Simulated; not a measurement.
# Ru4Sb2Se4, a composed functional: a self-consistent calculation at fixed positions

Program: an electronic-structure code (development build), plane waves with its own PAW datasets. The cell is a known structure type with other elements put in, at an estimated volume. It was generated, and needn't be a real material.

## Input

Lengths are in Å, energies in eV and positions fractional. Keys for the starting density, mixing and convergence are left out.

```yaml
crystal:
  lattice:
    - [1.878743, 3.254075, 0.0]
    - [-1.878743, 3.254075, 0.0]
    - [0.0, 0.0, 15.074161]
  atoms:
    - { symbol: Ru, position: [0.0, 0.0, 0.1657] }
    - { symbol: Ru, position: [0.0, 0.0, 0.6657] }
    - { symbol: Ru, position: [0.0, 0.0, 0.3343] }
    - { symbol: Ru, position: [0.0, 0.0, 0.8343] }
    - { symbol: Sb, position: [0.33333, 0.33334, 0.25] }
    - { symbol: Sb, position: [0.66666, 0.66667, 0.75] }
    - { symbol: Se, position: [0.33333, 0.33334, 0.58704] }
    - { symbol: Se, position: [0.66666, 0.66667, 0.08704] }
    - { symbol: Se, position: [0.33333, 0.33334, 0.91296] }
    - { symbol: Se, position: [0.66667, 0.66667, 0.41296] }
kpoints:
  mp_grid: { grid: [6, 6, 2], shift: [0.0, 0.0, 0.0] }
magnetization:
  spin_polarized: false
scf:
  occupations: { method: fermi_dirac }
  lower_state_search: "off"
hamiltonian:
  pseudopotentials: { kind: paw }
  xc: { exchange: r2scan, correlation: pbe }
basis:
  ecutwfc: 500
```

## Result

- Free energy: -58467.5721 eV per cell, -5846.7572 eV per atom (its zero depends on the PAW datasets)
- Energy extrapolated to zero smearing: -58467.3949 eV per cell
- Valence electrons: 158
- k-points at the start of the run: 14
- Spin: not polarised

Electrons near each atom are the smooth valence density's integral over a sphere (radii in Å: Ru 1.40, Sb 1.40, Se 1.40). The spheres may overlap, only waves up to 11 Å⁻¹ are summed, and the values aren't ionic charges.

| Atom | Electrons |
|---|---|
| Ru 1 | 15.66 |
| Ru 2 | 15.66 |
| Ru 3 | 15.66 |
| Ru 4 | 15.66 |
| Sb 5 | 13.73 |
| Sb 6 | 13.73 |
| Se 7 | 15.17 |
| Se 8 | 15.17 |
| Se 9 | 15.17 |
| Se 10 | 15.17 |

Long-wave Fourier components of the smooth valence density, as its integral over the cell times exp(-iG·r), in electrons:

| h k l | d, Å | Re | Im |
|---|---|---|---|
| 0 0 2 | 7.537 | -28.4 | 0.00 |
| 0 0 4 | 3.768 | -31.3 | 0.00 |
| 0 1 0 | 3.254 | 9.32 | 0.00 |
| 1 0 0 | 3.254 | 9.32 | 0.00 |
| 1 1 0 | 3.254 | 9.32 | 0.00 |
| 0 1 1 | 3.181 | 4.19 | 0.00 |
| 0 1 -1 | 3.181 | -4.19 | 0.00 |
| 1 0 1 | 3.181 | 4.19 | 0.00 |
| 1 0 -1 | 3.181 | -4.19 | 0.00 |
| 1 1 1 | 3.181 | -4.19 | 0.00 |
| 1 1 -1 | 3.181 | 4.19 | 0.00 |
| 0 1 2 | 2.987 | -20.1 | 0.00 |
| 0 1 -2 | 2.987 | -20.1 | 0.00 |
| 1 0 2 | 2.987 | -20.1 | 0.00 |

This state isn't known to be the ground state.
